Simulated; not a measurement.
# AlSe, PBE: a self-consistent calculation at fixed positions

Program: an electronic-structure code (development build), plane waves with its own PAW datasets. The cell is a known structure type with other elements put in, at an estimated volume. It was generated, and needn't be a real material.

## Input

Lengths are in Å, energies in eV and positions fractional. Keys for the starting density, mixing and convergence are left out.

```yaml
crystal:
  lattice:
    - [0.0, 3.012255, 3.012255]
    - [3.012255, 0.0, 3.012255]
    - [3.012255, 3.012255, 0.0]
  atoms:
    - { symbol: Al, position: [0.75, 0.75, 0.75] }
    - { symbol: Se, position: [0.0, 0.0, 0.0] }
kpoints:
  mp_grid: { grid: [5, 5, 5], shift: [0.0, 0.0, 0.0] }
magnetization:
  spin_polarized: false
scf:
  occupations: { method: fermi_dirac }
  lower_state_search: "off"
hamiltonian:
  pseudopotentials: { kind: paw }
  xc: pbe
basis:
  ecutwfc: 420
```

## Result

- Free energy: -6006.9745 eV per cell, -3003.4872 eV per atom (its zero depends on the PAW datasets)
- Energy extrapolated to zero smearing: -6006.9322 eV per cell
- Valence electrons: 19
- k-points at the start of the run: 10
- Spin: not polarised

Electrons near each atom are the smooth valence density's integral over a sphere (radii in Å: Al 1.40, Se 1.40). The spheres may overlap, only waves up to 11 Å⁻¹ are summed, and the values aren't ionic charges.

| Atom | Electrons |
|---|---|
| Al 1 | 1.91 |
| Se 2 | 15.04 |

Long-wave Fourier components of the smooth valence density, as its integral over the cell times exp(-iG·r), in electrons:

| h k l | d, Å | Re | Im |
|---|---|---|---|
| 1 1 1 | 3.478 | 11.9 | -0.76 |
| 0 0 1 | 3.478 | 11.9 | 0.76 |
| 0 1 0 | 3.478 | 11.9 | 0.76 |
| 1 0 0 | 3.478 | 11.9 | 0.76 |
| 0 1 1 | 3.012 | 10.4 | 0.00 |
| 1 0 1 | 3.012 | 10.4 | 0.00 |
| 1 1 0 | 3.012 | 10.4 | 0.00 |
| 1 1 2 | 2.130 | 8.22 | 0.00 |
| 1 2 1 | 2.130 | 8.22 | 0.00 |
| 1 -1 0 | 2.130 | 8.22 | 0.00 |
| 2 1 1 | 2.130 | 8.22 | 0.00 |
| 0 1 -1 | 2.130 | 8.22 | 0.00 |
| 1 0 -1 | 2.130 | 8.22 | 0.00 |
| 2 2 1 | 1.817 | 6.98 | -0.16 |

This state isn't known to be the ground state.
